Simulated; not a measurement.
# TiRb2Cl6, r2SCAN: a self-consistent calculation at fixed positions

Program: an electronic-structure code (development build), plane waves with its own PAW datasets. The cell is a slab in vacuum. It was generated, and needn't be a real material.

## Input

Lengths are in Å, energies in eV and positions fractional. Keys for the starting density, mixing and convergence are left out.

```yaml
crystal:
  lattice:
    - [6.875834, 0.0, 0.0]
    - [3.645518, 6.158319, 0.0]
    - [0.0, 0.0, 14.361179]
  atoms:
    - { symbol: Ti, position: [0.149377, 0.15368, 0.191991] }
    - { symbol: Rb, position: [0.490497, 0.550701, 0.297181] }
    - { symbol: Rb, position: [0.852079, 0.822292, 0.099757] }
    - { symbol: Cl, position: [0.999032, 0.496362, 0.285603] }
    - { symbol: Cl, position: [0.464063, 0.978128, 0.284508] }
    - { symbol: Cl, position: [0.378117, 0.822776, 0.123183] }
    - { symbol: Cl, position: [0.873277, 0.27711, 0.109817] }
    - { symbol: Cl, position: [0.306951, 0.314483, 0.088182] }
    - { symbol: Cl, position: [0.97689, 0.989472, 0.296759] }
kpoints:
  mp_grid: { grid: [3, 3, 1], shift: [0.5, 0.0, 0.0] }
magnetization:
  spin_polarized: true
scf:
  occupations: { method: fermi_dirac }
hamiltonian:
  pseudopotentials: { kind: paw }
  xc: r2scan
basis:
  ecutwfc: 500
```

## Result

- Free energy: -15578.4444 eV per cell, -1730.9383 eV per atom (its zero depends on the PAW datasets)
- Energy extrapolated to zero smearing: -15578.4443 eV per cell
- Valence electrons: 72
- k-points at the start of the run: 5
- Spin: collinear, with every site's spin moment under 0.01 μB

Electrons near each atom are the smooth valence density's integral over a sphere (radii in Å: Ti 1.40, Rb 1.40, Cl 1.28). The spheres may overlap, only waves up to 11 Å⁻¹ are summed, and the values aren't ionic charges.

| Atom | Electrons |
|---|---|
| Ti 1 | 11.27 |
| Rb 2 | 7.47 |
| Rb 3 | 7.45 |
| Cl 4 | 6.21 |
| Cl 5 | 6.30 |
| Cl 6 | 6.31 |
| Cl 7 | 6.40 |
| Cl 8 | 6.22 |
| Cl 9 | 6.21 |

Long-wave Fourier components of the smooth valence density, as its integral over the cell times exp(-iG·r), in electrons:

| h k l | d, Å | Re | Im |
|---|---|---|---|
| 0 0 1 | 14.361 | 19.5 | -56.7 |
| 0 0 2 | 7.181 | -24.4 | -19.1 |
| 0 1 0 | 6.158 | 7.45 | -4.75 |
| 1 1 0 | 6.089 | -4.58 | -12.5 |
| 1 0 0 | 5.917 | 6.97 | -9.00 |
| 0 1 1 | 5.660 | 0.06 | -10.4 |
| 0 1 -1 | 5.660 | 7.43 | 2.32 |
| 1 1 1 | 5.606 | -17.0 | 1.03 |
| 1 1 -1 | 5.606 | 8.05 | -4.86 |
| 1 0 1 | 5.471 | -4.23 | -8.30 |
| 1 0 -1 | 5.471 | 11.9 | 2.84 |
| 0 0 3 | 4.787 | -1.18 | 0.22 |
| 0 1 2 | 4.675 | -9.55 | -4.29 |
| 0 1 -2 | 4.675 | 2.32 | 7.84 |

This state isn't known to be the ground state.
